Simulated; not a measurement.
# Sr4Mg2N6, PBE: a self-consistent calculation at fixed positions

Program: an electronic-structure code (development build), plane waves with its own PAW datasets. The cell is a known structure type with other elements put in, at an estimated volume. It was generated, and needn't be a real material.

## Input

Lengths are in Å, energies in eV and positions fractional. Keys for the starting density, mixing and convergence are left out.

```yaml
crystal:
  lattice:
    - [6.125766, 0.0, 0.0]
    - [-3.062883, 5.305074, 0.0]
    - [0.0, 0.0, 9.751372]
  atoms:
    - { symbol: Sr, position: [0.3333, 0.6667, 0.05962] }
    - { symbol: Sr, position: [0.6666, 0.3333, 0.55962] }
    - { symbol: Sr, position: [0.3333, 0.6667, 0.44038] }
    - { symbol: Sr, position: [0.6667, 0.3334, 0.94038] }
    - { symbol: Mg, position: [0.0, 0.0, 0.0] }
    - { symbol: Mg, position: [0.0, 0.0, 0.5] }
    - { symbol: "N", position: [0.8336, 0.6672, 0.25] }
    - { symbol: "N", position: [0.1664, 0.8336, 0.75] }
    - { symbol: "N", position: [0.3328, 0.1664, 0.25] }
    - { symbol: "N", position: [0.1664, 0.3328, 0.75] }
    - { symbol: "N", position: [0.8336, 0.1664, 0.25] }
    - { symbol: "N", position: [0.6672, 0.8336, 0.75] }
kpoints:
  mp_grid: { grid: [4, 4, 2], shift: [0.0, 0.0, 0.5] }
magnetization:
  spin_polarized: false
scf:
  occupations: { method: fermi_dirac }
  lower_state_search: "off"
hamiltonian:
  pseudopotentials: { kind: paw }
  xc: pbe
basis:
  ecutwfc: 420
```

## Result

- Free energy: -20308.9425 eV per cell, -1692.4119 eV per atom (its zero depends on the PAW datasets)
- Energy extrapolated to zero smearing: -20308.8071 eV per cell
- Valence electrons: 90
- k-points at the start of the run: 10
- Spin: not polarised

Electrons near each atom are the smooth valence density's integral over a sphere (radii in Å: Sr 1.40, Mg 1.40, N 1.02). The spheres may overlap, only waves up to 11 Å⁻¹ are summed, and the values aren't ionic charges.

| Atom | Electrons |
|---|---|
| Sr 1 | 7.92 |
| Sr 2 | 7.92 |
| Sr 3 | 7.92 |
| Sr 4 | 7.92 |
| Mg 5 | 8.64 |
| Mg 6 | 8.64 |
| N 7 | 4.19 |
| N 8 | 4.19 |
| N 9 | 4.19 |
| N 10 | 4.19 |
| N 11 | 4.19 |
| N 12 | 4.19 |

Long-wave Fourier components of the smooth valence density, as its integral over the cell times exp(-iG·r), in electrons:

| h k l | d, Å | Re | Im |
|---|---|---|---|
| 0 1 0 | 5.305 | 7.29 | 0.00 |
| 1 0 0 | 5.305 | 7.29 | 0.00 |
| 1 -1 0 | 5.305 | 7.28 | 0.00 |
| 0 0 2 | 4.876 | 10.1 | 0.00 |
| 0 1 1 | 4.660 | 0.87 | 0.00 |
| 0 1 -1 | 4.660 | -0.87 | 0.00 |
| 1 0 1 | 4.660 | -0.87 | 0.00 |
| 1 0 -1 | 4.660 | 0.87 | 0.00 |
| 1 -1 1 | 4.660 | 0.87 | 0.00 |
| 1 -1 -1 | 4.660 | -0.87 | 0.00 |
| 0 1 2 | 3.590 | 3.25 | 0.00 |
| 0 1 -2 | 3.590 | 3.26 | 0.00 |
| 1 0 2 | 3.590 | 3.25 | 0.00 |
| 1 0 -2 | 3.590 | 3.26 | 0.00 |

This state isn't known to be the ground state.
